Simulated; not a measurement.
# Pt2PbSi2, PBE: a self-consistent calculation at fixed positions

Program: an electronic-structure code (development build), plane waves with its own PAW datasets. The cell is a known structure type with other elements put in, then strained and with its atoms displaced. It was generated, and needn't be a real material.

## Input

Lengths are in Å, energies in eV and positions fractional. Keys for the starting density, mixing and convergence are left out.

```yaml
crystal:
  lattice:
    - [0.038869, 4.226994, 0.014592]
    - [4.234632, 0.038869, -0.07958]
    - [2.230986, 2.115652, -5.267159]
  atoms:
    - { symbol: Pt, position: [0.716794, 0.151341, 0.572053] }
    - { symbol: Pt, position: [0.239298, 0.744607, 0.548573] }
    - { symbol: Pb, position: [0.998424, 0.058668, 0.966506] }
    - { symbol: Si, position: [0.32275, 0.405577, 0.223588] }
    - { symbol: Si, position: [0.665711, 0.589633, 0.752642] }
kpoints:
  mp_grid: { grid: [5, 5, 4], shift: [0.5, 0.5, 0.5] }
magnetization:
  spin_polarized: false
scf:
  occupations: { method: fermi_dirac, width: 0.0236 }
  lower_state_search: "off"
hamiltonian:
  pseudopotentials: { kind: paw }
  xc: pbe
basis:
  ecutwfc: 420
```

## Result

- Free energy: -38224.3932 eV per cell, -7644.8786 eV per atom (its zero depends on the PAW datasets)
- Energy extrapolated to zero smearing: -38224.3905 eV per cell
- Valence electrons: 58
- k-points at the start of the run: 50
- Spin: not polarised

Electrons near each atom are the smooth valence density's integral over a sphere (radii in Å: Pt 1.40, Pb 1.40, Si 1.40). The spheres may overlap, only waves up to 11 Å⁻¹ are summed, and the values aren't ionic charges.

| Atom | Electrons |
|---|---|
| Pt 1 | 17.23 |
| Pt 2 | 17.16 |
| Pb 3 | 12.03 |
| Si 4 | 3.11 |
| Si 5 | 4.22 |

Long-wave Fourier components of the smooth valence density, as its integral over the cell times exp(-iG·r), in electrons:

| h k l | d, Å | Re | Im |
|---|---|---|---|
| 0 0 1 | 5.232 | -16.6 | 13.5 |
| 0 1 1 | 3.974 | 1.20 | -1.43 |
| 1 0 0 | 3.929 | 5.80 | -0.19 |
| 1 0 1 | 3.909 | 5.66 | 1.67 |
| 0 1 0 | 3.874 | 12.8 | -0.89 |
| 1 1 1 | 3.019 | -11.4 | -2.69 |
| 1 -1 0 | 2.963 | -12.0 | 6.69 |
| 0 1 2 | 2.742 | 10.4 | -0.76 |
| 1 0 -1 | 2.700 | 10.1 | 0.08 |
| 1 0 2 | 2.681 | 7.61 | 1.85 |
| 0 1 -1 | 2.644 | 0.82 | -7.98 |
| 1 1 2 | 2.639 | 24.6 | -4.85 |
| 0 0 2 | 2.616 | 18.0 | -10.4 |
| 1 -1 -1 | 2.613 | 24.0 | 4.57 |

This state isn't known to be the ground state.
